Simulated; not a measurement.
# Mn2As2, r2SCAN: a self-consistent calculation at fixed positions

Program: an electronic-structure code (development build), plane waves with its own PAW datasets. The cell is a known structure type with other elements put in, at an estimated volume. It was generated, and needn't be a real material.

## Input

Lengths are in Å, energies in eV and positions fractional. Keys for the starting density, mixing and convergence are left out.

```yaml
crystal:
  lattice:
    - [5.17192615, 2.58596308, 2.58596308]
    - [2.58596308, 5.17192615, 2.58596308]
    - [2.58596308, 2.58596308, 5.17192615]
  atoms:
    - { symbol: Mn, position: [0.0, 0.0, 0.0], spin: 4.5 }
    - { symbol: Mn, position: [0.5, 0.5, 0.5], spin: 4.5 }
    - { symbol: As, position: [0.25, 0.25, 0.25] }
    - { symbol: As, position: [0.75, 0.75, 0.75] }
kpoints:
  mp_grid: { grid: [6, 6, 6], shift: [0.0, 0.0, 0.0] }
magnetization:
  spin_polarized: true
scf:
  occupations: { method: fermi_dirac }
hamiltonian:
  pseudopotentials: { kind: paw }
  xc: r2scan
basis:
  ecutwfc: 500
```

## Result

- Free energy: -17538.7549 eV per cell, -4384.6887 eV per atom (its zero depends on the PAW datasets)
- Energy extrapolated to zero smearing: -17538.7370 eV per cell
- Valence electrons: 60
- k-points at the start of the run: 32
- Spin: collinear
- Total spin moment of the cell: about 7.9 μB

Electrons near each atom are the smooth valence density's integral over a sphere (radii in Å: Mn 1.40, As 1.40). The spheres may overlap, only waves up to 11 Å⁻¹ are summed, and the values aren't ionic charges. The spin moments are the program's own, from other spheres that don't overlap.

| Atom | Electrons | Spin moment, μB |
|---|---|---|
| Mn 1 | 14.22 | 3.92 |
| Mn 2 | 14.22 | 3.92 |
| As 3 | 14.28 | -0.16 |
| As 4 | 14.28 | -0.16 |

Long-wave Fourier components of the smooth valence density, as its integral over the cell times exp(-iG·r), in electrons:

| h k l | d, Å | Re | Im |
|---|---|---|---|
| 2 2 2 | 2.986 | 0.47 | 0.00 |
| 0 1 1 | 2.986 | 0.47 | 0.00 |
| 1 1 0 | 2.986 | 0.47 | 0.00 |
| 1 0 1 | 2.986 | 0.47 | 0.00 |
| 1 1 2 | 2.586 | 36.8 | 0.00 |
| 2 1 1 | 2.586 | 36.8 | 0.00 |
| 1 2 1 | 2.586 | 36.8 | 0.00 |
| 2 3 3 | 1.829 | 26.6 | 0.00 |
| 3 2 3 | 1.829 | 26.6 | 0.00 |
| 3 3 2 | 1.829 | 26.6 | 0.00 |
| 1 0 -1 | 1.829 | 26.6 | 0.00 |
| 0 1 -1 | 1.829 | 26.6 | 0.00 |
| 1 -1 0 | 1.829 | 26.6 | 0.00 |
| 3 3 4 | 1.559 | 0.56 | 0.00 |

This state isn't known to be the ground state.
